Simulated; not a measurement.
# Ta8Ga24, a composed functional: a self-consistent calculation at fixed positions

Program: an electronic-structure code (development build), plane waves with its own PAW datasets. The cell is a crystal's, with a point defect. It was generated, and needn't be a real material.

## Input

Lengths are in Å, energies in eV and positions fractional. Keys for the starting density, mixing and convergence are left out.

```yaml
crystal:
  lattice:
    - [-0.090838, 7.461343, 0.069433]
    - [7.54953, -0.090838, -0.12342]
    - [3.872216, 3.604877, -9.151899]
  atoms:
    - { symbol: Ta, position: [0.013917, 0.01261, 0.984632] }
    - { symbol: Ga, position: [0.954734, 0.478829, 0.018254] }
    - { symbol: Ta, position: [0.539488, 0.009874, 0.997979] }
    - { symbol: Ta, position: [0.498277, 0.988787, 0.50253] }
    - { symbol: Ta, position: [0.509411, 0.492668, 0.013569] }
    - { symbol: Ta, position: [0.512298, 0.480765, 0.515336] }
    - { symbol: Ta, position: [0.995889, 0.032643, 0.492913] }
    - { symbol: Ta, position: [0.005684, 0.487349, 0.503868] }
    - { symbol: Ga, position: [0.263376, 0.276839, 0.991007] }
    - { symbol: Ga, position: [0.232809, 0.757695, 0.994623] }
    - { symbol: Ga, position: [0.788997, 0.215206, 0.00676] }
    - { symbol: Ga, position: [0.731953, 0.21386, 0.507787] }
    - { symbol: Ga, position: [0.736026, 0.756621, 0.019052] }
    - { symbol: Ga, position: [0.737275, 0.761827, 0.512105] }
    - { symbol: Ga, position: [0.252718, 0.259872, 0.481934] }
    - { symbol: Ga, position: [0.24993, 0.752048, 0.508656] }
    - { symbol: Ga, position: [0.617653, 0.421045, 0.245513] }
    - { symbol: Ga, position: [0.587321, 0.8925, 0.244603] }
    - { symbol: Ga, position: [0.131633, 0.434546, 0.233716] }
    - { symbol: Ta, position: [0.096721, 0.366438, 0.785312] }
    - { symbol: Ga, position: [0.133241, 0.872245, 0.25269] }
    - { symbol: Ga, position: [0.125206, 0.900943, 0.741373] }
    - { symbol: Ga, position: [0.602966, 0.352782, 0.737646] }
    - { symbol: Ga, position: [0.609473, 0.865586, 0.77944] }
    - { symbol: Ga, position: [0.34066, 0.089204, 0.266949] }
    - { symbol: Ga, position: [0.398436, 0.631039, 0.242435] }
    - { symbol: Ga, position: [0.863758, 0.143778, 0.27168] }
    - { symbol: Ga, position: [0.837363, 0.131116, 0.738571] }
    - { symbol: Ga, position: [0.915384, 0.58628, 0.262525] }
    - { symbol: Ga, position: [0.860596, 0.571727, 0.788635] }
    - { symbol: Ga, position: [0.36792, 0.115635, 0.759578] }
    - { symbol: Ga, position: [0.374804, 0.616556, 0.755925] }
kpoints:
  mp_grid: { grid: [3, 3, 2], shift: [0.0, 0.0, 0.5] }
magnetization:
  spin_polarized: false
scf:
  occupations: { method: fermi_dirac, width: 0.0353 }
  lower_state_search: "off"
hamiltonian:
  pseudopotentials: { kind: paw }
  xc: { exchange: b88, correlation: vwn5 }
basis:
  ecutwfc: 420
```

## Result

- Free energy: -172278.5735 eV per cell, -5383.7054 eV per atom (its zero depends on the PAW datasets)
- Energy extrapolated to zero smearing: -172278.5469 eV per cell
- Valence electrons: 416
- k-points at the start of the run: 9
- Spin: not polarised

Electrons near each atom are the smooth valence density's integral over a sphere (radii in Å: Ta 1.40, Ga 1.40). The spheres may overlap, only waves up to 11 Å⁻¹ are summed, and the values aren't ionic charges.

| Atom | Electrons |
|---|---|
| Ta 1 | 11.53 |
| Ga 2 | 12.27 |
| Ta 3 | 11.41 |
| Ta 4 | 11.37 |
| Ta 5 | 11.27 |
| Ta 6 | 11.25 |
| Ta 7 | 11.36 |
| Ta 8 | 11.21 |
| Ga 9 | 12.30 |
| Ga 10 | 12.22 |
| Ga 11 | 12.81 |
| Ga 12 | 12.67 |
| Ga 13 | 12.53 |
| Ga 14 | 12.30 |
| Ga 15 | 12.44 |
| Ga 16 | 12.32 |
| Ga 17 | 12.34 |
| Ga 18 | 12.31 |
| Ga 19 | 12.64 |
| Ta 20 | 11.53 |
| Ga 21 | 12.21 |
| Ga 22 | 12.10 |
| Ga 23 | 12.42 |
| Ga 24 | 12.26 |
| Ga 25 | 12.35 |
| Ga 26 | 12.46 |
| Ga 27 | 12.16 |
| Ga 28 | 12.44 |
| Ga 29 | 12.58 |
| Ga 30 | 12.37 |
| Ga 31 | 12.43 |
| Ga 32 | 12.26 |

Long-wave Fourier components of the smooth valence density, as its integral over the cell times exp(-iG·r), in electrons:

| h k l | d, Å | Re | Im |
|---|---|---|---|
| 0 0 1 | 9.120 | 5.36 | -1.13 |
| 0 1 1 | 7.051 | 1.52 | 10.5 |
| 1 0 0 | 6.947 | -4.33 | 2.54 |
| 0 1 0 | 6.895 | -0.43 | -7.58 |
| 1 0 1 | 6.862 | -1.29 | 0.06 |
| 1 -1 0 | 5.369 | -16.4 | 9.75 |
| 1 1 1 | 5.242 | -10.7 | 0.44 |
| 0 1 2 | 4.809 | 11.0 | 2.18 |
| 1 0 -1 | 4.754 | 10.8 | 8.01 |
| 1 -1 -1 | 4.699 | -1.83 | -1.19 |
| 1 0 2 | 4.673 | 13.8 | 17.4 |
| 0 1 -1 | 4.663 | -15.8 | -4.06 |
| 1 1 2 | 4.564 | -1.28 | -3.40 |
| 0 0 2 | 4.560 | -5.72 | 6.84 |

This state isn't known to be the ground state.
